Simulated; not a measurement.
# KRh2Pr, PBE: a self-consistent calculation at fixed positions

Program: an electronic-structure code (development build), plane waves with its own PAW datasets. The cell is disordered. It was generated, and needn't be a real material.

## Input

Lengths are in Å, energies in eV and positions fractional. Keys for the starting density, mixing and convergence are left out.

```yaml
crystal:
  lattice:
    - [3.998709, 0.167816, -1.07277]
    - [-0.543409, 4.351578, -0.376515]
    - [-0.442214, 0.036652, 4.941506]
  atoms:
    - { symbol: K, position: [0.143039, 0.837677, 0.616296] }
    - { symbol: Rh, position: [0.847093, 0.338539, 0.777863] }
    - { symbol: Rh, position: [0.75826, 0.940413, 0.065124] }
    - { symbol: Pr, position: [0.363909, 0.319369, 0.266021] }
kpoints:
  mp_grid: { grid: [5, 4, 4], shift: [0.5, 0.0, 0.0] }
magnetization:
  spin_polarized: false
scf:
  occupations: { method: fermi_dirac }
  lower_state_search: "off"
hamiltonian:
  pseudopotentials: { kind: paw }
  xc: pbe
basis:
  ecutwfc: 420
```

## Result

- Free energy: -21275.9209 eV per cell, -5318.9802 eV per atom (its zero depends on the PAW datasets)
- Energy extrapolated to zero smearing: -21275.7247 eV per cell
- Valence electrons: 56
- k-points at the start of the run: 42
- Spin: not polarised

Electrons near each atom are the smooth valence density's integral over a sphere (radii in Å: K 1.40, Rh 1.40, Pr 1.40). The spheres may overlap, only waves up to 11 Å⁻¹ are summed, and the values aren't ionic charges.

| Atom | Electrons |
|---|---|
| K 1 | 8.18 |
| Rh 2 | 16.41 |
| Rh 3 | 16.35 |
| Pr 4 | 10.68 |

Long-wave Fourier components of the smooth valence density, as its integral over the cell times exp(-iG·r), in electrons:

| h k l | d, Å | Re | Im |
|---|---|---|---|
| 0 0 1 | 4.639 | 9.31 | 3.94 |
| 0 1 0 | 4.376 | 5.42 | -8.68 |
| 1 0 0 | 3.877 | 6.86 | 12.8 |
| 1 0 -1 | 3.671 | 6.91 | 3.26 |
| 0 1 -1 | 3.341 | 4.55 | 5.11 |
| 0 1 1 | 3.046 | 9.10 | -6.24 |
| 1 -1 0 | 3.033 | -2.64 | 4.11 |
| 1 -1 -1 | 2.823 | -1.94 | 29.6 |
| 1 1 -1 | 2.801 | -22.7 | -4.05 |
| 1 1 0 | 2.786 | 3.46 | 5.45 |
| 1 0 1 | 2.567 | -5.08 | 22.0 |
| 1 0 -2 | 2.392 | -2.92 | 3.31 |
| 1 -1 1 | 2.326 | 6.19 | -3.96 |
| 0 0 2 | 2.320 | -5.20 | -6.26 |

This state isn't known to be the ground state.
